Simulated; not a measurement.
# K2CsAs2O8, a composed functional: a self-consistent calculation at fixed positions

Program: an electronic-structure code (development build), plane waves with its own PAW datasets. The cell is a crystal's, with a point defect. It was generated, and needn't be a real material.

## Input

Lengths are in Å, energies in eV and positions fractional. Keys for the starting density, mixing and convergence are left out.

```yaml
crystal:
  lattice:
    - [5.674952, -0.016406, -0.083454]
    - [-2.851684, 4.884793, 0.149697]
    - [-2.941203, 1.781616, 6.782151]
  atoms:
    - { symbol: K, position: [0.967778, 0.994812, 0.008266] }
    - { symbol: Cs, position: [0.196911, 0.845265, 0.595893] }
    - { symbol: K, position: [0.754694, 0.184192, 0.369246] }
    - { symbol: As, position: [0.414281, 0.603307, 0.207563] }
    - { symbol: As, position: [0.579972, 0.399782, 0.74201] }
    - { symbol: O, position: [0.343071, 0.669995, 0.987065] }
    - { symbol: O, position: [0.670885, 0.311718, 0.028977] }
    - { symbol: O, position: [0.307014, 0.291833, 0.305301] }
    - { symbol: O, position: [0.772181, 0.719, 0.328809] }
    - { symbol: O, position: [0.28401, 0.722086, 0.330785] }
    - { symbol: O, position: [0.209595, 0.241886, 0.713759] }
    - { symbol: O, position: [0.728003, 0.727921, 0.703188] }
    - { symbol: O, position: [0.72958, 0.299734, 0.678601] }
kpoints:
  mp_grid: { grid: [4, 4, 3], shift: [0.0, 0.0, 0.0] }
magnetization:
  spin_polarized: false
scf:
  occupations: { method: cold, width: 0.0727 }
  lower_state_search: "off"
hamiltonian:
  pseudopotentials: { kind: paw }
  xc: { exchange: { rpw86: 0.24, pbe: 0.76 }, correlation: pbe }
basis:
  ecutwfc: 420
```

## Result

- Free energy: -23034.3139 eV per cell, -1771.8703 eV per atom (its zero depends on the PAW datasets)
- Energy extrapolated to zero smearing: -23034.3136 eV per cell
- Valence electrons: 105
- k-points at the start of the run: 26
- Spin: not polarised

Electrons near each atom are the smooth valence density's integral over a sphere (radii in Å: K 1.40, Cs 1.40, As 1.40, O 0.95). The spheres may overlap, only waves up to 11 Å⁻¹ are summed, and the values aren't ionic charges.

| Atom | Electrons |
|---|---|
| K 1 | 7.89 |
| Cs 2 | 6.78 |
| K 3 | 7.97 |
| As 4 | 18.15 |
| As 5 | 17.37 |
| O 6 | 6.02 |
| O 7 | 5.47 |
| O 8 | 6.05 |
| O 9 | 5.66 |
| O 10 | 5.53 |
| O 11 | 5.57 |
| O 12 | 5.88 |
| O 13 | 5.94 |

Long-wave Fourier components of the smooth valence density, as its integral over the cell times exp(-iG·r), in electrons:

| h k l | d, Å | Re | Im |
|---|---|---|---|
| 0 0 1 | 6.697 | -2.06 | -1.40 |
| 1 -1 -1 | 4.826 | -20.0 | 3.79 |
| 1 0 0 | 4.750 | -20.3 | 3.28 |
| 0 1 0 | 4.689 | -16.9 | -1.29 |
| 0 1 1 | 4.462 | 12.7 | 1.64 |
| 1 0 -1 | 4.404 | 10.4 | -4.03 |
| 1 -1 0 | 4.333 | 12.1 | -0.76 |
| 1 -1 -2 | 3.599 | -13.0 | 5.79 |
| 1 0 1 | 3.499 | -13.1 | -0.30 |
| 0 1 -1 | 3.423 | -15.2 | 1.79 |
| 0 0 2 | 3.349 | -23.9 | -3.10 |
| 0 1 2 | 3.170 | 20.2 | 8.01 |
| 1 0 -2 | 3.110 | 19.4 | -3.59 |
| 1 -1 1 | 3.041 | 24.1 | 9.07 |

This state isn't known to be the ground state.
